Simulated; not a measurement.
# F3La, PBEsol: a self-consistent calculation at fixed positions

Program: an electronic-structure code (development build), plane waves with its own PAW datasets. The cell is disordered. It was generated, and needn't be a real material.

## Input

Lengths are in Å, energies in eV and positions fractional. Keys for the starting density, mixing and convergence are left out.

```yaml
crystal:
  lattice:
    - [3.542385, -0.448634, 0.095581]
    - [0.524997, 3.235611, 1.101208]
    - [0.365725, -0.512006, 4.299513]
  atoms:
    - { symbol: F, position: [0.697646, 0.50144, 0.173908] }
    - { symbol: F, position: [0.056774, 0.650998, 0.738177] }
    - { symbol: La, position: [0.555224, 0.147519, 0.749993] }
    - { symbol: F, position: [0.015193, 0.818459, 0.140484] }
kpoints:
  mp_grid: { grid: [5, 5, 4], shift: [0.0, 0.0, 0.5] }
magnetization:
  spin_polarized: false
scf:
  occupations: { method: fermi_dirac }
  lower_state_search: "off"
hamiltonian:
  pseudopotentials: { kind: paw }
  xc: pbesol
basis:
  ecutwfc: 420
```

## Result

- Free energy: -8563.6483 eV per cell, -2140.9121 eV per atom (its zero depends on the PAW datasets)
- Energy extrapolated to zero smearing: -8563.6372 eV per cell
- Valence electrons: 32
- k-points at the start of the run: 50
- Spin: not polarised

Electrons near each atom are the smooth valence density's integral over a sphere (radii in Å: F 0.96, La 1.40). The spheres may overlap, only waves up to 11 Å⁻¹ are summed, and the values aren't ionic charges.

| Atom | Electrons |
|---|---|
| F 1 | 6.78 |
| F 2 | 6.76 |
| La 3 | 8.18 |
| F 4 | 6.78 |

Long-wave Fourier components of the smooth valence density, as its integral over the cell times exp(-iG·r), in electrons:

| h k l | d, Å | Re | Im |
|---|---|---|---|
| 0 0 1 | 4.211 | 6.43 | 1.95 |
| 1 0 0 | 3.544 | 4.67 | 4.62 |
| 0 1 0 | 3.375 | -3.80 | 6.11 |
| 0 1 1 | 2.961 | 1.81 | 5.02 |
| 1 0 1 | 2.885 | 6.83 | 1.02 |
| 1 0 -1 | 2.566 | -2.44 | 2.48 |
| 1 1 0 | 2.462 | 2.09 | 6.91 |
| 1 -1 0 | 2.426 | -3.04 | -13.1 |
| 0 1 -1 | 2.395 | -2.15 | 0.98 |
| 1 1 1 | 2.389 | -5.46 | -5.14 |
| 1 -1 -1 | 2.172 | 5.14 | 3.38 |
| 0 0 2 | 2.106 | -9.19 | -8.17 |
| 1 -1 1 | 2.039 | -1.42 | -10.9 |
| 0 1 2 | 1.988 | 7.36 | -0.80 |

This state isn't known to be the ground state.
